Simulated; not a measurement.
# Pd6Pb4H2Au, PBE: a self-consistent calculation at fixed positions

Program: an electronic-structure code (development build), plane waves with its own PAW datasets. The cell is a crystal's, with a point defect. It was generated, and needn't be a real material.

## Input

Lengths are in Å, energies in eV and positions fractional. Keys for the starting density, mixing and convergence are left out.

```yaml
crystal:
  lattice:
    - [5.958464, 3.332577, -0.259077]
    - [6.073397, -3.5312, -0.046544]
    - [0.149704, 0.179915, -5.75326]
  atoms:
    - { symbol: Pd, position: [0.951595, 0.048531, 0.986504] }
    - { symbol: Pd, position: [0.056287, 0.951801, 0.481742] }
    - { symbol: Pb, position: [0.654217, 0.985131, 0.686509] }
    - { symbol: Pb, position: [0.342515, 0.01421, 0.195092] }
    - { symbol: Pb, position: [0.008379, 0.345959, 0.703367] }
    - { symbol: Pb, position: [0.973751, 0.658448, 0.196082] }
    - { symbol: H, position: [0.288781, 0.713765, 0.793406] }
    - { symbol: H, position: [0.715747, 0.285712, 0.289183] }
    - { symbol: Pd, position: [0.413099, 0.340564, 0.001931] }
    - { symbol: Pd, position: [0.579784, 0.665273, 0.497489] }
    - { symbol: Pd, position: [0.66306, 0.583272, 0.011539] }
    - { symbol: Pd, position: [0.336479, 0.421905, 0.49712] }
    - { symbol: Au, position: [0.703399, 0.119979, 0.27374] }
kpoints:
  mp_grid: { grid: [3, 3, 3], shift: [0.0, 0.0, 0.5] }
magnetization:
  spin_polarized: false
scf:
  occupations: { method: fermi_dirac, width: 0.0164 }
  lower_state_search: "off"
hamiltonian:
  pseudopotentials: { kind: paw }
  xc: pbe
total_charge: -1
basis:
  ecutwfc: 420
```

## Result

- Free energy: -102622.3034 eV per cell, -7894.0233 eV per atom (its zero depends on the PAW datasets)
- Energy extrapolated to zero smearing: -102622.2989 eV per cell
- Valence electrons: 186
- k-points at the start of the run: 14
- Spin: not polarised

Electrons near each atom are the smooth valence density's integral over a sphere (radii in Å: Pd 1.40, Pb 1.40, H 0.66, Au 1.40). The spheres may overlap, only waves up to 11 Å⁻¹ are summed, and the values aren't ionic charges.

| Atom | Electrons |
|---|---|
| Pd 1 | 17.77 |
| Pd 2 | 17.43 |
| Pb 3 | 12.20 |
| Pb 4 | 12.15 |
| Pb 5 | 12.13 |
| Pb 6 | 12.16 |
| H 7 | 0.48 |
| H 8 | 1.26 |
| Pd 9 | 17.41 |
| Pd 10 | 17.23 |
| Pd 11 | 17.30 |
| Pd 12 | 17.33 |
| Au 13 | 19.11 |

Long-wave Fourier components of the smooth valence density, as its integral over the cell times exp(-iG·r), in electrons:

| h k l | d, Å | Re | Im |
|---|---|---|---|
| 0 1 0 | 6.045 | 7.75 | -10.4 |
| 1 1 0 | 6.007 | 13.6 | 13.2 |
| 1 0 0 | 5.862 | -9.08 | 15.6 |
| 0 0 1 | 5.739 | -2.49 | -18.6 |
| 1 0 1 | 4.276 | 3.75 | 16.7 |
| 1 1 1 | 4.264 | 10.7 | -8.58 |
| 0 1 -1 | 4.224 | -6.23 | -2.62 |
| 0 1 1 | 4.102 | 1.32 | -22.5 |
| 1 1 -1 | 4.044 | -13.4 | 4.31 |
| 1 0 -1 | 3.946 | -0.03 | 6.53 |
| 1 2 0 | 3.512 | 53.9 | 2.89 |
| 1 -1 0 | 3.425 | 37.1 | 6.70 |
| 2 1 0 | 3.405 | 27.5 | -0.30 |
| 2 1 1 | 3.032 | 28.3 | 19.4 |

This state isn't known to be the ground state.
